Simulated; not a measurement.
# O6Ba2YRu, r2SCAN: a self-consistent calculation at fixed positions

Program: an electronic-structure code (development build), plane waves with its own PAW datasets. The cell is strained, with displaced atoms. It was generated, and needn't be a real material.

## Input

Lengths are in Å, energies in eV and positions fractional. Keys for the starting density, mixing and convergence are left out.

```yaml
crystal:
  lattice:
    - [0.012876, 3.967364, 4.200216]
    - [4.164412, -0.040821, 4.253913]
    - [4.145683, 4.002332, -0.022092]
  atoms:
    - { symbol: O, position: [0.730534, 0.225993, 0.269561] }
    - { symbol: O, position: [0.25971, 0.69022, 0.335985] }
    - { symbol: O, position: [0.268185, 0.742754, 0.686963] }
    - { symbol: O, position: [0.715677, 0.283504, 0.708101] }
    - { symbol: O, position: [0.262591, 0.295455, 0.697408] }
    - { symbol: O, position: [0.733298, 0.740799, 0.279255] }
    - { symbol: Ba, position: [0.226117, 0.229385, 0.271859] }
    - { symbol: Ba, position: [0.765855, 0.746579, 0.759546] }
    - { symbol: "Y", position: [0.021894, 0.059035, 0.951464] }
    - { symbol: Ru, position: [0.521587, 0.505902, 0.484118] }
kpoints:
  mp_grid: { grid: [4, 4, 4], shift: [0.0, 0.0, 0.5] }
magnetization:
  spin_polarized: false
scf:
  occupations: { method: fermi_dirac }
  lower_state_search: "off"
hamiltonian:
  pseudopotentials: { kind: paw }
  xc: r2scan
basis:
  ecutwfc: 500
```

## Result

- Free energy: -25097.6174 eV per cell, -2509.7617 eV per atom (its zero depends on the PAW datasets)
- Energy extrapolated to zero smearing: -25097.5348 eV per cell
- Valence electrons: 83
- k-points at the start of the run: 32
- Spin: not polarised

Electrons near each atom are the smooth valence density's integral over a sphere (radii in Å: O 0.95, Ba 1.40, Y 1.40, Ru 1.40). The spheres may overlap, only waves up to 11 Å⁻¹ are summed, and the values aren't ionic charges.

| Atom | Electrons |
|---|---|
| O 1 | 5.74 |
| O 2 | 5.90 |
| O 3 | 5.80 |
| O 4 | 5.94 |
| O 5 | 5.81 |
| O 6 | 5.72 |
| Ba 7 | 7.41 |
| Ba 8 | 7.40 |
| Y 9 | 9.27 |
| Ru 10 | 17.41 |

Long-wave Fourier components of the smooth valence density, as its integral over the cell times exp(-iG·r), in electrons:

| h k l | d, Å | Re | Im |
|---|---|---|---|
| 0 1 0 | 4.809 | -9.09 | -2.29 |
| 0 0 1 | 4.781 | -15.4 | 1.07 |
| 1 1 1 | 4.745 | -10.3 | -0.93 |
| 1 0 0 | 4.727 | -7.00 | 0.58 |
| 1 1 0 | 4.237 | 17.6 | -2.88 |
| 0 1 1 | 4.149 | 18.6 | -2.89 |
| 1 0 1 | 4.005 | 19.8 | 4.40 |
| 1 2 1 | 2.976 | 11.7 | -4.18 |
| 1 0 -1 | 2.953 | 11.7 | -0.10 |
| 0 1 -1 | 2.938 | 13.3 | -3.74 |
| 2 1 1 | 2.884 | 11.4 | -2.01 |
| 1 -1 0 | 2.883 | 12.2 | 1.96 |
| 1 1 2 | 2.879 | 14.1 | -1.68 |
| 1 2 0 | 2.556 | -4.50 | -3.01 |

This state isn't known to be the ground state.
